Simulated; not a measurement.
# PrB6, PBE: a self-consistent calculation at fixed positions

Program: an electronic-structure code (development build), plane waves with its own PAW datasets. The cell is disordered. It was generated, and needn't be a real material.

## Input

Lengths are in Å, energies in eV and positions fractional. Keys for the starting density, mixing and convergence are left out.

```yaml
crystal:
  lattice:
    - [5.114659, -0.370606, -0.265774]
    - [0.384176, 3.238181, 0.496324]
    - [-0.132157, -0.345828, 4.230735]
  atoms:
    - { symbol: Pr, position: [0.328464, 0.939333, 0.643494] }
    - { symbol: B, position: [0.681418, 0.600689, 0.33434] }
    - { symbol: B, position: [0.587183, 0.124705, 0.161557] }
    - { symbol: B, position: [0.308284, 0.485749, 0.173226] }
    - { symbol: B, position: [0.025371, 0.422136, 0.893408] }
    - { symbol: B, position: [0.057557, 0.93396, 0.125881] }
    - { symbol: B, position: [0.7621, 0.771063, 0.933436] }
kpoints:
  mp_grid: { grid: [4, 6, 4], shift: [0.0, 0.5, 0.0] }
magnetization:
  spin_polarized: false
scf:
  occupations: { method: fermi_dirac }
  lower_state_search: "off"
hamiltonian:
  pseudopotentials: { kind: paw }
  xc: pbe
basis:
  ecutwfc: 420
```

## Result

- Free energy: -7865.2601 eV per cell, -1123.6086 eV per atom (its zero depends on the PAW datasets)
- Energy extrapolated to zero smearing: -7865.1481 eV per cell
- Valence electrons: 31
- k-points at the start of the run: 48
- Spin: not polarised

Electrons near each atom are the smooth valence density's integral over a sphere (radii in Å: Pr 1.40, B 1.15). The spheres may overlap, only waves up to 11 Å⁻¹ are summed, and the values aren't ionic charges.

| Atom | Electrons |
|---|---|
| Pr 1 | 10.85 |
| B 2 | 2.83 |
| B 3 | 3.07 |
| B 4 | 3.06 |
| B 5 | 3.04 |
| B 6 | 3.03 |
| B 7 | 3.14 |

Long-wave Fourier components of the smooth valence density, as its integral over the cell times exp(-iG·r), in electrons:

| h k l | d, Å | Re | Im |
|---|---|---|---|
| 1 0 0 | 5.115 | -3.65 | -6.14 |
| 0 0 1 | 4.224 | 0.66 | 1.90 |
| 1 0 -1 | 3.392 | -0.53 | 3.69 |
| 0 1 0 | 3.288 | 4.46 | 3.47 |
| 1 0 1 | 3.137 | 7.17 | 3.01 |
| 1 1 0 | 2.821 | -2.00 | -3.90 |
| 1 -1 0 | 2.714 | -2.29 | -2.76 |
| 0 1 1 | 2.687 | -3.63 | 2.20 |
| 2 0 0 | 2.558 | -2.66 | 1.63 |
| 0 1 -1 | 2.512 | -0.76 | -3.62 |
| 1 -1 -1 | 2.394 | 0.68 | 4.85 |
| 1 1 1 | 2.363 | 3.16 | 1.72 |
| 1 1 -1 | 2.329 | -4.04 | 4.96 |
| 2 0 -1 | 2.269 | 4.50 | -0.83 |

This state isn't known to be the ground state.
